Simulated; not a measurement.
# Ir4Nd4Sn4, PBE: a self-consistent calculation at fixed positions

Program: an electronic-structure code (development build), plane waves with its own PAW datasets. The cell is a known structure type with other elements put in, then strained and with its atoms displaced. It was generated, and needn't be a real material.

## Input

Lengths are in Å, energies in eV and positions fractional. Keys for the starting density, mixing and convergence are left out.

```yaml
crystal:
  lattice:
    - [7.193767, 0.149595, 0.076067]
    - [0.094077, 4.505472, -0.040343]
    - [0.085893, -0.072438, 8.143828]
  atoms:
    - { symbol: Ir, position: [0.323861, 0.224748, 0.43322] }
    - { symbol: Ir, position: [0.171631, 0.76459, 0.943463] }
    - { symbol: Ir, position: [0.859436, 0.232505, 0.068352] }
    - { symbol: Ir, position: [0.663182, 0.750849, 0.552456] }
    - { symbol: Nd, position: [0.001219, 0.276784, 0.672161] }
    - { symbol: Nd, position: [0.504344, 0.717533, 0.177584] }
    - { symbol: Nd, position: [0.480168, 0.235928, 0.816304] }
    - { symbol: Nd, position: [0.988667, 0.736021, 0.307085] }
    - { symbol: Sn, position: [0.191109, 0.269852, 0.119368] }
    - { symbol: Sn, position: [0.306273, 0.738993, 0.615705] }
    - { symbol: Sn, position: [0.715584, 0.289958, 0.384332] }
    - { symbol: Sn, position: [0.786787, 0.759856, 0.887576] }
kpoints:
  mp_grid: { grid: [3, 4, 3], shift: [0.0, 0.0, 0.5] }
magnetization:
  spin_polarized: false
scf:
  occupations: { method: fermi_dirac }
  lower_state_search: "off"
hamiltonian:
  pseudopotentials: { kind: paw }
  xc: pbe
basis:
  ecutwfc: 420
```

## Result

- Free energy: -101162.3893 eV per cell, -8430.1991 eV per atom (its zero depends on the PAW datasets)
- Energy extrapolated to zero smearing: -101161.2750 eV per cell
- Valence electrons: 180
- k-points at the start of the run: 19
- Spin: not polarised

Electrons near each atom are the smooth valence density's integral over a sphere (radii in Å: Ir 1.40, Nd 1.40, Sn 1.40). The spheres may overlap, only waves up to 11 Å⁻¹ are summed, and the values aren't ionic charges.

| Atom | Electrons |
|---|---|
| Ir 1 | 15.91 |
| Ir 2 | 15.92 |
| Ir 3 | 16.03 |
| Ir 4 | 16.00 |
| Nd 5 | 11.57 |
| Nd 6 | 11.58 |
| Nd 7 | 11.58 |
| Nd 8 | 11.64 |
| Sn 9 | 12.70 |
| Sn 10 | 12.56 |
| Sn 11 | 12.61 |
| Sn 12 | 12.47 |

Long-wave Fourier components of the smooth valence density, as its integral over the cell times exp(-iG·r), in electrons:

| h k l | d, Å | Re | Im |
|---|---|---|---|
| 0 0 1 | 8.141 | 0.06 | -3.29 |
| 1 0 0 | 7.188 | 2.63 | -1.68 |
| 1 0 1 | 5.447 | 21.8 | -6.04 |
| 1 0 -1 | 5.331 | 17.4 | 2.09 |
| 0 1 0 | 4.502 | -2.82 | 0.54 |
| 0 0 2 | 4.071 | 17.7 | -1.74 |
| 0 1 -1 | 3.971 | 16.3 | -2.03 |
| 0 1 1 | 3.909 | -10.6 | 4.39 |
| 1 1 0 | 3.889 | -3.56 | -7.32 |
| 1 -1 0 | 3.745 | 2.92 | 3.54 |
| 2 0 0 | 3.594 | -20.6 | 3.33 |
| 1 0 2 | 3.575 | -7.31 | -3.17 |
| 1 1 -1 | 3.515 | 14.6 | 5.87 |
| 1 0 -2 | 3.510 | 8.15 | 3.16 |

This state isn't known to be the ground state.
